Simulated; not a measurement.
# Rb2PtCl6, PBE with spin-orbit coupling: a self-consistent calculation at fixed positions

Program: an electronic-structure code (development build), plane waves with its own PAW datasets. The cell matches entry 1010398 of the Crystallography Open Database, at 0.976 times its volume per atom.

## Input

Lengths are in Å, energies in eV and positions fractional. Keys for the starting density, mixing and convergence are left out.

```yaml
crystal:
  lattice:
    - [0.0, 4.900633, 4.900633]
    - [4.900633, 0.0, 4.900633]
    - [4.900633, 4.900633, 0.0]
  atoms:
    - { symbol: Rb, position: [0.25, 0.25, 0.25] }
    - { symbol: Rb, position: [0.75, 0.75, 0.75] }
    - { symbol: Pt, position: [0.0, 0.0, 0.0] }
    - { symbol: Cl, position: [0.76, 0.24, 0.24] }
    - { symbol: Cl, position: [0.24, 0.76, 0.24] }
    - { symbol: Cl, position: [0.24, 0.76, 0.76] }
    - { symbol: Cl, position: [0.76, 0.24, 0.76] }
    - { symbol: Cl, position: [0.24, 0.24, 0.76] }
    - { symbol: Cl, position: [0.76, 0.76, 0.24] }
kpoints:
  mp_grid: { grid: [3, 3, 3], shift: [0.0, 0.0, 0.0] }
magnetization:
  noncollinear: true
  spin_orbit: true
scf:
  occupations: { method: fermi_dirac, width: 0.1336 }
hamiltonian:
  pseudopotentials: { kind: paw_fr }
  xc: pbe
total_charge: 2
basis:
  ecutwfc: 420
```

## Result

- Free energy: -25588.2659 eV per cell, -2843.1407 eV per atom (its zero depends on the PAW datasets)
- Energy extrapolated to zero smearing: -25587.9928 eV per cell
- Valence electrons: 76
- k-points at the start of the run: 4
- Spin: spinor wavefunctions, with every site's spin moment under 0.01 μB

Electrons near each atom are the smooth valence density's integral over a sphere (radii in Å: Rb 1.40, Pt 1.40, Cl 1.28). The spheres may overlap, only waves up to 11 Å⁻¹ are summed, and the values aren't ionic charges.

| Atom | Electrons |
|---|---|
| Rb 1 | 7.42 |
| Rb 2 | 7.42 |
| Pt 3 | 16.88 |
| Cl 4 | 6.06 |
| Cl 5 | 6.06 |
| Cl 6 | 6.06 |
| Cl 7 | 6.06 |
| Cl 8 | 6.06 |
| Cl 9 | 6.06 |

Long-wave Fourier components of the smooth valence density, as its integral over the cell times exp(-iG·r), in electrons:

| h k l | d, Å | Re | Im |
|---|---|---|---|
| 0 0 1 | 5.659 | 17.3 | 0.00 |
| 0 1 0 | 5.659 | 17.3 | 0.00 |
| 1 0 0 | 5.659 | 17.3 | 0.00 |
| 1 1 1 | 5.659 | 17.3 | 0.00 |
| 0 1 1 | 4.901 | 12.2 | 0.00 |
| 1 0 1 | 4.901 | 12.2 | 0.00 |
| 1 1 0 | 4.901 | 12.2 | 0.00 |
| 0 1 -1 | 3.465 | 13.6 | 0.00 |
| 1 0 -1 | 3.465 | 13.6 | 0.00 |
| 1 1 2 | 3.465 | 13.6 | 0.00 |
| 1 2 1 | 3.465 | 13.6 | 0.00 |
| 1 -1 0 | 3.465 | 13.6 | 0.00 |
| 2 1 1 | 3.465 | 13.6 | 0.00 |
| 0 1 2 | 2.955 | 10.0 | 0.00 |

This state isn't known to be the ground state.
